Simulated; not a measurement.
# La4Co2Si6, PBE: a self-consistent calculation at fixed positions

Program: an electronic-structure code (development build), plane waves with its own PAW datasets. The cell is a known structure type with other elements put in, then strained and with its atoms displaced. It was generated, and needn't be a real material.

## Input

Lengths are in Å, energies in eV and positions fractional. Keys for the starting density, mixing and convergence are left out.

```yaml
crystal:
  lattice:
    - [8.203627, -0.032837, -0.062427]
    - [-4.130251, 7.139809, 0.061984]
    - [-0.032331, 0.018401, 4.305426]
  atoms:
    - { symbol: La, position: [0.977007, 0.995265, 0.002832] }
    - { symbol: La, position: [0.499213, 0.994385, 0.993104] }
    - { symbol: La, position: [0.493022, 0.497317, 0.024921] }
    - { symbol: La, position: [0.006499, 0.493933, 0.014251] }
    - { symbol: Co, position: [0.329491, 0.68098, 0.500504] }
    - { symbol: Co, position: [0.666938, 0.339248, 0.496577] }
    - { symbol: Si, position: [0.171426, 0.339278, 0.47279] }
    - { symbol: Si, position: [0.828611, 0.168694, 0.530669] }
    - { symbol: Si, position: [0.680931, 0.837427, 0.471237] }
    - { symbol: Si, position: [0.845652, 0.674563, 0.500882] }
    - { symbol: Si, position: [0.150728, 0.82822, 0.499807] }
    - { symbol: Si, position: [0.339358, 0.176636, 0.494711] }
kpoints:
  mp_grid: { grid: [3, 3, 4], shift: [0.0, 0.5, 0.5] }
magnetization:
  spin_polarized: false
scf:
  occupations: { method: cold, width: 0.0621 }
  lower_state_search: "off"
hamiltonian:
  pseudopotentials: { kind: paw }
  xc: pbe
basis:
  ecutwfc: 420
```

## Result

- Free energy: -39075.4589 eV per cell, -3256.2882 eV per atom (its zero depends on the PAW datasets)
- Energy extrapolated to zero smearing: -39075.4604 eV per cell
- Valence electrons: 102
- k-points at the start of the run: 18
- Spin: not polarised

Electrons near each atom are the smooth valence density's integral over a sphere (radii in Å: La 1.40, Co 1.39, Si 1.40). The spheres may overlap, only waves up to 11 Å⁻¹ are summed, and the values aren't ionic charges.

| Atom | Electrons |
|---|---|
| La 1 | 8.29 |
| La 2 | 8.23 |
| La 3 | 8.25 |
| La 4 | 8.25 |
| Co 5 | 16.69 |
| Co 6 | 16.74 |
| Si 7 | 3.54 |
| Si 8 | 3.54 |
| Si 9 | 3.59 |
| Si 10 | 3.70 |
| Si 11 | 3.63 |
| Si 12 | 3.50 |

Long-wave Fourier components of the smooth valence density, as its integral over the cell times exp(-iG·r), in electrons:

| h k l | d, Å | Re | Im |
|---|---|---|---|
| 1 -1 0 | 7.133 | -13.7 | 0.71 |
| 0 1 0 | 7.123 | -12.2 | 1.08 |
| 1 0 0 | 7.084 | -12.1 | 0.56 |
| 0 0 1 | 4.305 | -16.7 | -2.15 |
| 1 -2 0 | 4.124 | 24.3 | 3.91 |
| 2 -1 0 | 4.101 | 24.4 | 3.79 |
| 1 1 0 | 4.096 | 24.5 | 0.92 |
| 1 -1 -1 | 3.714 | 13.0 | 3.87 |
| 0 1 1 | 3.698 | 11.7 | 0.89 |
| 1 0 -1 | 3.693 | 11.7 | 0.01 |
| 0 1 -1 | 3.671 | 11.8 | -2.64 |
| 1 0 1 | 3.665 | 11.5 | 0.71 |
| 1 -1 1 | 3.658 | 12.9 | 1.56 |
| 2 -2 0 | 3.567 | 4.07 | -1.52 |

This state isn't known to be the ground state.
